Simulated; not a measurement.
# Cs2Br2, a composed functional: a self-consistent calculation at fixed positions

Program: an electronic-structure code (development build), plane waves with its own PAW datasets. The cell is strained, with displaced atoms. It was generated, and needn't be a real material.

## Input

Lengths are in Å, energies in eV and positions fractional. Keys for the starting density, mixing and convergence are left out.

```yaml
crystal:
  lattice:
    - [8.743642, 0.00412, 0.042573]
    - [0.00206, 4.302998, 0.00243]
    - [0.021287, 0.00243, 4.374233]
  atoms:
    - { symbol: Cs, position: [0.005532, 0.017317, 0.011488] }
    - { symbol: Cs, position: [0.504499, 0.995708, 0.015816] }
    - { symbol: Br, position: [0.239853, 0.509085, 0.50211] }
    - { symbol: Br, position: [0.753096, 0.512712, 0.51868] }
kpoints:
  mp_grid: { grid: [2, 4, 4], shift: [0.5, 0.0, 0.0] }
magnetization:
  spin_polarized: false
scf:
  occupations: { method: fermi_dirac }
  lower_state_search: "off"
hamiltonian:
  pseudopotentials: { kind: paw }
  xc: { exchange: r2scan, correlation: pbe }
basis:
  ecutwfc: 500
```

## Result

- Free energy: -16964.0216 eV per cell, -4241.0054 eV per atom (its zero depends on the PAW datasets)
- Energy extrapolated to zero smearing: -16964.0216 eV per cell
- Valence electrons: 32
- k-points at the start of the run: 16
- Spin: not polarised

Electrons near each atom are the smooth valence density's integral over a sphere (radii in Å: Cs 1.40, Br 1.40). The spheres may overlap, only waves up to 11 Å⁻¹ are summed, and the values aren't ionic charges.

| Atom | Electrons |
|---|---|
| Cs 1 | 6.69 |
| Cs 2 | 6.69 |
| Br 3 | 6.13 |
| Br 4 | 6.13 |

Long-wave Fourier components of the smooth valence density, as its integral over the cell times exp(-iG·r), in electrons:

| h k l | d, Å | Re | Im |
|---|---|---|---|
| 1 0 0 | 8.743 | 0.55 | -0.04 |
| 0 0 1 | 4.374 | 0.59 | -0.25 |
| 2 0 0 | 4.372 | 0.62 | -1.07 |
| 0 1 0 | 4.303 | 0.57 | 0.24 |
| 1 0 1 | 3.927 | -0.79 | 0.13 |
| 1 0 -1 | 3.897 | 0.11 | -0.14 |
| 1 1 0 | 3.862 | -0.48 | -0.61 |
| 1 -1 0 | 3.859 | -0.25 | 0.55 |
| 2 0 1 | 3.107 | 12.5 | -1.07 |
| 2 0 -1 | 3.077 | 12.3 | 0.81 |
| 0 1 1 | 3.069 | 12.2 | -1.60 |
| 2 1 0 | 3.068 | 12.2 | -0.79 |
| 0 1 -1 | 3.066 | 12.3 | 0.26 |
| 2 -1 0 | 3.065 | 12.2 | 0.55 |

This state isn't known to be the ground state.
